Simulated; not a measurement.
# Ni3Cr3Ti3, r2SCAN: a self-consistent calculation at fixed positions

Program: an electronic-structure code (development build), plane waves with its own PAW datasets. The cell is a known structure type with other elements put in, then strained and with its atoms displaced. It was generated, and needn't be a real material.

## Input

Lengths are in Å, energies in eV and positions fractional. Keys for the starting density, mixing and convergence are left out.

```yaml
crystal:
  lattice:
    - [3.174221, 5.612758, -0.075573]
    - [-3.151975, 5.599914, 0.062012]
    - [-0.064097, -0.003648, 3.010833]
  atoms:
    - { symbol: Ni, position: [0.987546, 0.015111, 0.484887] }
    - { symbol: Ni, position: [0.348238, 0.320409, 0.97276] }
    - { symbol: Ni, position: [0.650931, 0.661255, 0.957055] }
    - { symbol: Cr, position: [0.263135, 0.727357, 0.97606] }
    - { symbol: Cr, position: [0.725572, 0.991322, 0.056673] }
    - { symbol: Cr, position: [0.998134, 0.278999, 0.952476] }
    - { symbol: Ti, position: [0.592976, 0.422843, 0.447506] }
    - { symbol: Ti, position: [0.375722, 0.980329, 0.523048] }
    - { symbol: Ti, position: [0.007767, 0.649881, 0.497788] }
kpoints:
  mp_grid: { grid: [3, 4, 6], shift: [0.5, 0.5, 0.5] }
magnetization:
  spin_polarized: false
scf:
  occupations: { method: fermi_dirac }
  lower_state_search: "off"
hamiltonian:
  pseudopotentials: { kind: paw }
  xc: r2scan
basis:
  ecutwfc: 500
```

## Result

- Free energy: -35193.6071 eV per cell, -3910.4008 eV per atom (its zero depends on the PAW datasets)
- Energy extrapolated to zero smearing: -35193.3972 eV per cell
- Valence electrons: 132
- k-points at the start of the run: 36
- Spin: not polarised

Electrons near each atom are the smooth valence density's integral over a sphere (radii in Å: Ni 1.38, Cr 1.40, Ti 1.40). The spheres may overlap, only waves up to 11 Å⁻¹ are summed, and the values aren't ionic charges.

| Atom | Electrons |
|---|---|
| Ni 1 | 18.78 |
| Ni 2 | 18.26 |
| Ni 3 | 18.51 |
| Cr 4 | 14.23 |
| Cr 5 | 13.99 |
| Cr 6 | 13.83 |
| Ti 7 | 11.49 |
| Ti 8 | 11.44 |
| Ti 9 | 11.49 |

Long-wave Fourier components of the smooth valence density, as its integral over the cell times exp(-iG·r), in electrons:

| h k l | d, Å | Re | Im |
|---|---|---|---|
| 1 1 0 | 5.606 | 8.09 | -0.98 |
| 1 0 0 | 5.516 | 1.13 | -0.81 |
| 0 1 0 | 5.498 | 4.03 | 3.06 |
| 2 1 0 | 3.223 | 20.0 | -1.20 |
| 1 2 0 | 3.212 | 14.2 | 7.57 |
| 1 -1 0 | 3.161 | 22.0 | 5.02 |
| 0 0 1 | 3.009 | 18.7 | 4.16 |
| 2 2 0 | 2.803 | -8.50 | -3.00 |
| 2 0 0 | 2.758 | 5.55 | 0.90 |
| 0 2 0 | 2.749 | -0.88 | -1.67 |
| 1 0 -1 | 2.685 | -23.0 | 0.35 |
| 0 1 1 | 2.681 | -17.1 | -6.90 |
| 1 1 -1 | 2.654 | -23.9 | 5.08 |
| 1 1 1 | 2.648 | -9.46 | -4.40 |

This state isn't known to be the ground state.
